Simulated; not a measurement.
# Te2Li5La2Ge4Si2, r2SCAN: a self-consistent calculation at fixed positions

Program: an electronic-structure code (development build), plane waves with its own PAW datasets. The cell is a stack of two films. It was generated, and needn't be a real material.

## Input

Lengths are in Å, energies in eV and positions fractional. Keys for the starting density, mixing and convergence are left out.

```yaml
crystal:
  lattice:
    - [4.410872, 0.010638, 0.044141]
    - [-0.01091, -4.581125, -0.00652]
    - [0.173591, 0.025, 17.918167]
  atoms:
    - { symbol: Te, position: [0.357538, 0.746661, 0.053908] }
    - { symbol: Te, position: [0.86589, 0.233741, 0.254533] }
    - { symbol: Li, position: [0.391256, 0.266687, 0.156659] }
    - { symbol: Li, position: [0.864434, 0.75882, 0.366599] }
    - { symbol: Li, position: [0.835316, 0.759621, 0.156873] }
    - { symbol: Li, position: [0.353947, 0.229717, 0.358178] }
    - { symbol: La, position: [0.900235, 0.786575, 0.675165] }
    - { symbol: La, position: [0.369115, 0.799093, 0.488107] }
    - { symbol: Ge, position: [0.972096, 0.308646, 0.807401] }
    - { symbol: Ge, position: [0.901406, 0.296615, 0.925461] }
    - { symbol: Ge, position: [0.412339, 0.777221, 0.926742] }
    - { symbol: Ge, position: [0.410237, 0.806229, 0.798026] }
    - { symbol: Si, position: [0.885009, 0.266189, 0.532959] }
    - { symbol: Si, position: [0.432563, 0.326697, 0.617789] }
    - { symbol: Li, position: [0.903925, 0.808284, 0.880323] }
kpoints:
  mp_grid: { grid: [4, 4, 1], shift: [0.0, 0.5, 0.0] }
magnetization:
  spin_polarized: false
scf:
  occupations: { method: cold, width: 0.1352 }
  lower_state_search: "off"
hamiltonian:
  pseudopotentials: { kind: paw }
  xc: r2scan
basis:
  ecutwfc: 500
```

## Result

- Free energy: -46036.4233 eV per cell, -3069.0949 eV per atom (its zero depends on the PAW datasets)
- Energy extrapolated to zero smearing: -46036.4180 eV per cell
- Valence electrons: 133
- k-points at the start of the run: 8
- Spin: not polarised

Electrons near each atom are the smooth valence density's integral over a sphere (radii in Å: Te 1.40, Li 1.40, La 1.40, Ge 1.40, Si 1.40). The spheres may overlap, only waves up to 11 Å⁻¹ are summed, and the values aren't ionic charges.

| Atom | Electrons |
|---|---|
| Te 1 | 14.28 |
| Te 2 | 14.20 |
| Li 3 | 2.55 |
| Li 4 | 2.49 |
| Li 5 | 2.56 |
| Li 6 | 2.51 |
| La 7 | 8.16 |
| La 8 | 8.19 |
| Ge 9 | 13.09 |
| Ge 10 | 13.07 |
| Ge 11 | 13.20 |
| Ge 12 | 12.88 |
| Si 13 | 3.12 |
| Si 14 | 3.12 |
| Li 15 | 3.44 |

Long-wave Fourier components of the smooth valence density, as its integral over the cell times exp(-iG·r), in electrons:

| h k l | d, Å | Re | Im |
|---|---|---|---|
| 0 0 1 | 17.916 | 27.6 | 22.3 |
| 0 0 2 | 8.958 | -3.77 | 21.0 |
| 0 0 3 | 5.972 | -10.8 | 12.5 |
| 0 1 0 | 4.581 | 2.86 | 11.0 |
| 0 0 4 | 4.479 | 8.26 | -5.61 |
| 0 1 -1 | 4.441 | 10.3 | 8.75 |
| 0 1 1 | 4.435 | -16.5 | 6.43 |
| 1 0 0 | 4.410 | 3.84 | -2.33 |
| 1 0 1 | 4.302 | 1.73 | -4.91 |
| 1 0 -1 | 4.263 | -9.35 | -7.38 |
| 0 1 -2 | 4.083 | -9.60 | 20.8 |
| 0 1 2 | 4.074 | 6.46 | 20.9 |
| 1 0 2 | 3.988 | -21.5 | -10.9 |
| 1 0 -2 | 3.926 | -16.7 | -22.7 |

This state isn't known to be the ground state.
